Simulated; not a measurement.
# Pb2Si6V2, PBE: a self-consistent calculation at fixed positions

Program: an electronic-structure code (development build), plane waves with its own PAW datasets. The cell is a known structure type with other elements put in, then strained and with its atoms displaced. It was generated, and needn't be a real material.

## Input

Lengths are in Å, energies in eV and positions fractional. Keys for the starting density, mixing and convergence are left out.

```yaml
crystal:
  lattice:
    - [3.838285, 0.011933, -0.007967]
    - [1.884699, -11.055966, 0.023486]
    - [0.007809, 0.009329, -3.746816]
  atoms:
    - { symbol: Pb, position: [0.189913, 0.582085, 0.757525] }
    - { symbol: Pb, position: [0.834056, 0.392629, 0.234467] }
    - { symbol: Si, position: [0.659847, 0.708485, 0.738959] }
    - { symbol: Si, position: [0.353197, 0.305092, 0.181897] }
    - { symbol: V, position: [0.932097, 0.151587, 0.725948] }
    - { symbol: V, position: [0.047715, 0.863292, 0.240897] }
    - { symbol: Si, position: [0.315052, 0.350803, 0.757017] }
    - { symbol: Si, position: [0.6323, 0.635946, 0.311468] }
    - { symbol: Si, position: [0.534214, 0.955992, 0.67508] }
    - { symbol: Si, position: [0.477425, 0.055746, 0.299983] }
kpoints:
  mp_grid: { grid: [5, 2, 5], shift: [0.0, 0.5, 0.0] }
magnetization:
  spin_polarized: false
scf:
  occupations: { method: fermi_dirac }
  lower_state_search: "off"
hamiltonian:
  pseudopotentials: { kind: paw }
  xc: pbe
basis:
  ecutwfc: 420
```

## Result

- Free energy: -33426.7078 eV per cell, -3342.6708 eV per atom (its zero depends on the PAW datasets)
- Energy extrapolated to zero smearing: -33426.5515 eV per cell
- Valence electrons: 78
- k-points at the start of the run: 25
- Spin: not polarised

Electrons near each atom are the smooth valence density's integral over a sphere (radii in Å: Pb 1.40, Si 1.40, V 1.40). The spheres may overlap, only waves up to 11 Å⁻¹ are summed, and the values aren't ionic charges.

| Atom | Electrons |
|---|---|
| Pb 1 | 12.63 |
| Pb 2 | 12.87 |
| Si 3 | 4.45 |
| Si 4 | 5.30 |
| V 5 | 11.83 |
| V 6 | 11.77 |
| Si 7 | 4.69 |
| Si 8 | 4.31 |
| Si 9 | 3.92 |
| Si 10 | 3.92 |

Long-wave Fourier components of the smooth valence density, as its integral over the cell times exp(-iG·r), in electrons:

| h k l | d, Å | Re | Im |
|---|---|---|---|
| 0 1 0 | 11.062 | -6.24 | -2.82 |
| 0 2 0 | 5.531 | 1.72 | 1.81 |
| 1 0 0 | 3.786 | 18.2 | 0.37 |
| 1 1 0 | 3.778 | 12.0 | 0.58 |
| 0 0 1 | 3.747 | -1.01 | 0.14 |
| 0 3 0 | 3.687 | -5.24 | 3.14 |
| 0 1 -1 | 3.554 | -5.96 | 1.26 |
| 0 1 1 | 3.543 | 0.69 | -1.73 |
| 1 -1 0 | 3.413 | -5.63 | 3.26 |
| 1 2 0 | 3.396 | -6.03 | -0.37 |
| 0 2 -1 | 3.109 | -28.8 | 2.76 |
| 0 2 1 | 3.095 | 27.9 | 3.45 |
| 1 -2 0 | 2.908 | 1.93 | -4.90 |
| 1 3 0 | 2.890 | -0.73 | 2.81 |

This state isn't known to be the ground state.
